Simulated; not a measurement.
# Ca4Hg4Ge4Se16B, PBE: a self-consistent calculation at fixed positions

Program: an electronic-structure code (development build), plane waves with its own PAW datasets. The cell is a crystal's, with a point defect. It was generated, and needn't be a real material.

## Input

Lengths are in Å, energies in eV and positions fractional. Keys for the starting density, mixing and convergence are left out.

```yaml
crystal:
  lattice:
    - [-11.049713, -5.494902, 3.266464]
    - [0.012205, -5.429125, 9.949057]
    - [0.035289, 5.465133, 3.336163]
  atoms:
    - { symbol: Ca, position: [0.003462, 0.498906, 0.499192] }
    - { symbol: Ca, position: [0.003841, 0.994645, 0.016298] }
    - { symbol: Ca, position: [0.499811, 0.253379, 0.757632] }
    - { symbol: Ca, position: [0.494901, 0.748437, 0.226031] }
    - { symbol: Hg, position: [0.750487, 0.422142, 0.862603] }
    - { symbol: Hg, position: [0.759157, 0.915729, 0.346775] }
    - { symbol: Hg, position: [0.250313, 0.01056, 0.578166] }
    - { symbol: Hg, position: [0.251044, 0.499321, 0.123191] }
    - { symbol: Ge, position: [0.748845, 0.253905, 0.443054] }
    - { symbol: Ge, position: [0.74847, 0.762012, 0.962406] }
    - { symbol: Ge, position: [0.245169, 0.229459, 0.018263] }
    - { symbol: Ge, position: [0.26204, 0.719446, 0.556208] }
    - { symbol: Se, position: [0.418804, 0.242239, 0.191389] }
    - { symbol: Se, position: [0.413385, 0.748875, 0.723881] }
    - { symbol: Se, position: [0.588404, 0.438742, 0.476029] }
    - { symbol: Se, position: [0.575763, 0.946005, 0.970455] }
    - { symbol: Se, position: [0.071831, 0.432118, 0.05251] }
    - { symbol: Se, position: [0.073508, 0.927588, 0.542479] }
    - { symbol: Se, position: [0.916431, 0.267314, 0.628121] }
    - { symbol: Se, position: [0.912426, 0.769277, 0.156465] }
    - { symbol: Se, position: [0.744739, 0.070191, 0.605813] }
    - { symbol: Se, position: [0.749872, 0.5692, 0.12975] }
    - { symbol: Se, position: [0.253229, 0.232286, 0.687995] }
    - { symbol: Se, position: [0.246078, 0.729299, 0.160895] }
    - { symbol: Se, position: [0.749639, 0.205438, 0.088654] }
    - { symbol: Se, position: [0.753607, 0.718213, 0.584957] }
    - { symbol: Se, position: [0.251109, 0.027509, 0.164466] }
    - { symbol: Se, position: [0.251758, 0.51038, 0.642975] }
    - { symbol: B, position: [0.965557, 0.313062, 0.220244] }
kpoints:
  mp_grid: { grid: [2, 2, 3], shift: [0.0, 0.5, 0.5] }
magnetization:
  spin_polarized: false
scf:
  occupations: { method: fermi_dirac }
  lower_state_search: "off"
hamiltonian:
  pseudopotentials: { kind: paw }
  xc: pbe
basis:
  ecutwfc: 420
```

## Result

- Free energy: -167375.0358 eV per cell, -5771.5530 eV per atom (its zero depends on the PAW datasets)
- Energy extrapolated to zero smearing: -167374.9502 eV per cell
- Valence electrons: 435
- k-points at the start of the run: 6
- Spin: not polarised

Electrons near each atom are the smooth valence density's integral over a sphere (radii in Å: Ca 1.40, Hg 1.40, Ge 1.40, Se 1.40, B 1.15). The spheres may overlap, only waves up to 11 Å⁻¹ are summed, and the values aren't ionic charges.

| Atom | Electrons |
|---|---|
| Ca 1 | 8.30 |
| Ca 2 | 8.25 |
| Ca 3 | 8.27 |
| Ca 4 | 8.25 |
| Hg 5 | 18.58 |
| Hg 6 | 18.68 |
| Hg 7 | 18.56 |
| Hg 8 | 18.57 |
| Ge 9 | 13.37 |
| Ge 10 | 13.27 |
| Ge 11 | 13.38 |
| Ge 12 | 13.18 |
| Se 13 | 15.05 |
| Se 14 | 15.20 |
| Se 15 | 15.06 |
| Se 16 | 15.03 |
| Se 17 | 15.00 |
| Se 18 | 14.94 |
| Se 19 | 15.04 |
| Se 20 | 15.19 |
| Se 21 | 15.15 |
| Se 22 | 15.10 |
| Se 23 | 15.24 |
| Se 24 | 15.01 |
| Se 25 | 15.02 |
| Se 26 | 14.98 |
| Se 27 | 15.03 |
| Se 28 | 14.98 |
| B 29 | 2.02 |

Long-wave Fourier components of the smooth valence density, as its integral over the cell times exp(-iG·r), in electrons:

| h k l | d, Å | Re | Im |
|---|---|---|---|
| 1 0 0 | 11.038 | 3.22 | 1.78 |
| 0 1 0 | 10.080 | -0.34 | -4.90 |
| 1 1 0 | 10.067 | -3.60 | 0.32 |
| 1 -1 0 | 6.174 | 0.56 | 2.31 |
| 2 1 0 | 6.165 | -3.30 | 0.58 |
| 1 0 -1 | 6.161 | -10.2 | 7.00 |
| 0 0 1 | 6.125 | 0.93 | -9.85 |
| 0 1 1 | 5.688 | 0.20 | -5.67 |
| 1 2 0 | 5.660 | 4.66 | -8.45 |
| 2 0 0 | 5.519 | -137 | 6.65 |
| 1 1 -1 | 5.456 | -93.3 | -3.86 |
| 1 -1 -1 | 5.078 | 16.8 | 8.64 |
| 0 2 0 | 5.040 | -19.9 | 20.8 |
| 1 1 1 | 5.034 | -25.4 | 12.6 |

This state isn't known to be the ground state.
